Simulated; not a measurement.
# Li4GeZr, PBE with spin-orbit coupling: a self-consistent calculation at fixed positions

Program: an electronic-structure code (development build), plane waves with its own PAW datasets. The cell is a crystal's, with a point defect. It was generated, and needn't be a real material.

## Input

Lengths are in Å, energies in eV and positions fractional. Keys for the starting density, mixing and convergence are left out.

```yaml
crystal:
  lattice:
    - [4.857512, -0.020232, -0.110143]
    - [-2.446277, 4.166218, 0.009107]
    - [-2.57599, 1.32735, 6.430863]
  atoms:
    - { symbol: Li, position: [0.772032, 0.19939, 0.365424] }
    - { symbol: Li, position: [0.215108, 0.787069, 0.643061] }
    - { symbol: Li, position: [0.918796, 0.067318, 0.779206] }
    - { symbol: Li, position: [0.066397, 0.942062, 0.203427] }
    - { symbol: Ge, position: [0.357182, 0.632761, 0.09691] }
    - { symbol: Zr, position: [0.501924, 0.512553, 0.496811] }
kpoints:
  mp_grid: { grid: [5, 5, 3], shift: [0.5, 0.0, 0.5] }
magnetization:
  noncollinear: true
  spin_orbit: true
scf:
  occupations: { method: fermi_dirac, width: 0.0962 }
hamiltonian:
  pseudopotentials: { kind: paw_fr }
  xc: pbe
basis:
  ecutwfc: 420
```

## Result

- Free energy: -9297.3966 eV per cell, -1549.5661 eV per atom (its zero depends on the PAW datasets)
- Energy extrapolated to zero smearing: -9297.3488 eV per cell
- Valence electrons: 38
- k-points at the start of the run: 38
- Spin: spinor wavefunctions, with every site's spin moment under 0.01 μB

Electrons near each atom are the smooth valence density's integral over a sphere (radii in Å: Li 1.40, Ge 1.40, Zr 1.40). The spheres may overlap, only waves up to 11 Å⁻¹ are summed, and the values aren't ionic charges.

| Atom | Electrons |
|---|---|
| Li 1 | 2.71 |
| Li 2 | 2.72 |
| Li 3 | 2.51 |
| Li 4 | 2.59 |
| Ge 5 | 12.81 |
| Zr 6 | 9.97 |

Long-wave Fourier components of the smooth valence density, as its integral over the cell times exp(-iG·r), in electrons:

| h k l | d, Å | Re | Im |
|---|---|---|---|
| 0 0 1 | 6.385 | -1.71 | -7.46 |
| 1 -1 -1 | 4.134 | -10.8 | 7.90 |
| 0 1 0 | 4.079 | -10.2 | 8.93 |
| 1 0 0 | 4.037 | -10.1 | -8.49 |
| 1 0 -1 | 3.899 | 5.81 | -11.6 |
| 1 -1 0 | 3.814 | 4.50 | 11.6 |
| 0 1 1 | 3.782 | 4.50 | 10.4 |
| 1 -1 -2 | 3.205 | -2.33 | 2.11 |
| 0 0 2 | 3.192 | 5.74 | -9.40 |
| 0 1 -1 | 3.173 | -2.13 | 1.69 |
| 1 0 1 | 3.072 | -1.94 | -2.67 |
| 1 0 -2 | 2.895 | 0.47 | -7.12 |
| 1 -1 1 | 2.795 | -0.20 | 7.27 |
| 0 1 2 | 2.786 | -0.22 | 7.93 |

This state isn't known to be the ground state.
